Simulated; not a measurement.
# Se4Nb2Ca2, r2SCAN: a self-consistent calculation at fixed positions

Program: an electronic-structure code (development build), plane waves with its own PAW datasets. The cell is a known structure type with other elements put in, at an estimated volume. It was generated, and needn't be a real material.

## Input

Lengths are in Å, energies in eV and positions fractional. Keys for the starting density, mixing and convergence are left out.

```yaml
crystal:
  lattice:
    - [1.79552306, 3.1099329, 0.0]
    - [-1.79552306, 3.1099329, 0.0]
    - [0.0, 0.0, 15.87457221]
  atoms:
    - { symbol: Se, position: [0.3333, 0.3334, 0.141] }
    - { symbol: Se, position: [0.6666, 0.6667, 0.641] }
    - { symbol: Se, position: [0.3333, 0.3334, 0.359] }
    - { symbol: Se, position: [0.6667, 0.6667, 0.859] }
    - { symbol: Nb, position: [0.0, 0.0, 0.25] }
    - { symbol: Nb, position: [0.0, 0.0, 0.75] }
    - { symbol: Ca, position: [0.0, 0.0, 0.0] }
    - { symbol: Ca, position: [0.0, 0.0, 0.5] }
kpoints:
  mp_grid: { grid: [6, 6, 2], shift: [0.0, 0.0, 0.5] }
magnetization:
  spin_polarized: false
scf:
  occupations: { method: fermi_dirac, width: 0.0513 }
  lower_state_search: "off"
hamiltonian:
  pseudopotentials: { kind: paw }
  xc: r2scan
basis:
  ecutwfc: 500
```

## Result

- Free energy: -34692.4461 eV per cell, -4336.5558 eV per atom (its zero depends on the PAW datasets)
- Energy extrapolated to zero smearing: -34692.4119 eV per cell
- Valence electrons: 110
- k-points at the start of the run: 21
- Spin: not polarised

Electrons near each atom are the smooth valence density's integral over a sphere (radii in Å: Se 1.40, Nb 1.40, Ca 1.40). The spheres may overlap, only waves up to 11 Å⁻¹ are summed, and the values aren't ionic charges.

| Atom | Electrons |
|---|---|
| Se 1 | 15.21 |
| Se 2 | 15.21 |
| Se 3 | 15.21 |
| Se 4 | 15.21 |
| Nb 5 | 11.17 |
| Nb 6 | 11.17 |
| Ca 7 | 8.50 |
| Ca 8 | 8.50 |

Long-wave Fourier components of the smooth valence density, as its integral over the cell times exp(-iG·r), in electrons:

| h k l | d, Å | Re | Im |
|---|---|---|---|
| 0 0 2 | 7.937 | -17.5 | 0.00 |
| 0 0 4 | 3.969 | -15.7 | 0.00 |
| 0 1 0 | 3.110 | 3.13 | 0.01 |
| 1 0 0 | 3.110 | 3.14 | 0.00 |
| 1 1 0 | 3.110 | 3.14 | 0.00 |
| 0 1 1 | 3.052 | -29.5 | 0.01 |
| 0 1 -1 | 3.052 | 29.5 | -0.01 |
| 1 1 1 | 3.052 | 29.5 | 0.00 |
| 1 1 -1 | 3.052 | -29.5 | 0.01 |
| 1 0 1 | 3.052 | -29.5 | 0.00 |
| 1 0 -1 | 3.052 | 29.5 | 0.01 |
| 0 1 2 | 2.896 | 2.24 | 0.00 |
| 0 1 -2 | 2.896 | 2.24 | 0.00 |
| 1 1 2 | 2.896 | 2.24 | -0.01 |

This state isn't known to be the ground state.
